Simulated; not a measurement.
# YbF, LC-ωPBE: a self-consistent calculation at fixed positions

Program: an electronic-structure code (development build), plane waves with its own PAW datasets. The cell is a known structure type with other elements put in, then strained and with its atoms displaced. It was generated, and needn't be a real material.

## Input

Lengths are in Å, energies in eV and positions fractional. Keys for the starting density, mixing and convergence are left out.

```yaml
crystal:
  lattice:
    - [-0.012983, 2.69883, 2.661681]
    - [2.733455, -0.037814, 2.686512]
    - [2.733597, 2.723803, -0.037956]
  atoms:
    - { symbol: Yb, position: [0.026337, 0.004269, 0.941177] }
    - { symbol: F, position: [0.546174, 0.495498, 0.525553] }
kpoints:
  mp_grid: { grid: [4, 3, 3], shift: [0, 0, 0] }
magnetization:
  spin_polarized: false
scf:
  occupations: { method: fermi_dirac, width: 0.0302 }
hamiltonian:
  pseudopotentials: { kind: paw }
  xc: lc_wpbe
basis:
  ecutwfc: 420
```

## Result

The hybrid ran on the mesh above. Its free energy and density were then corrected to a 6×6×6 mesh, by adding the change that a PBE run showed between the two meshes.

- Free energy: -14597.2294 eV per cell, -7298.6147 eV per atom (its zero depends on the PAW datasets)
- Valence electrons: 31
- k-points at the start of the run: 19
- Spin: not polarised

Electrons near each atom are the smooth valence density's integral over a sphere (radii in Å: Yb 1.40, F 0.96). The spheres may overlap, only waves up to 11 Å⁻¹ are summed, and the values aren't ionic charges.

| Atom | Electrons |
|---|---|
| Yb 1 | 22.02 |
| F 2 | 6.69 |

Long-wave Fourier components of the smooth valence density, as its integral over the cell times exp(-iG·r), in electrons:

| h k l | d, Å | Re | Im |
|---|---|---|---|
| 0 0 1 | 3.166 | 10.3 | 7.07 |
| 0 1 0 | 3.166 | 11.4 | -0.61 |
| 1 0 0 | 3.127 | 11.4 | -1.18 |
| 1 1 1 | 3.107 | 11.5 | 5.26 |
| 0 1 1 | 2.740 | 19.9 | 4.56 |
| 1 0 1 | 2.730 | 20.0 | 0.89 |
| 1 1 0 | 2.692 | 20.2 | -4.30 |
| 0 1 -1 | 1.940 | 14.5 | -3.77 |
| 1 -1 0 | 1.938 | 15.2 | -2.82 |
| 1 1 2 | 1.929 | 13.1 | 3.91 |
| 1 0 -1 | 1.925 | 13.7 | -6.39 |
| 1 2 1 | 1.916 | 14.9 | 0.26 |
| 2 1 1 | 1.895 | 14.2 | -2.32 |
| 1 -1 1 | 1.657 | 6.50 | 3.59 |

A later search on this cell and these settings reached a lower state, so the state above isn't the ground state.
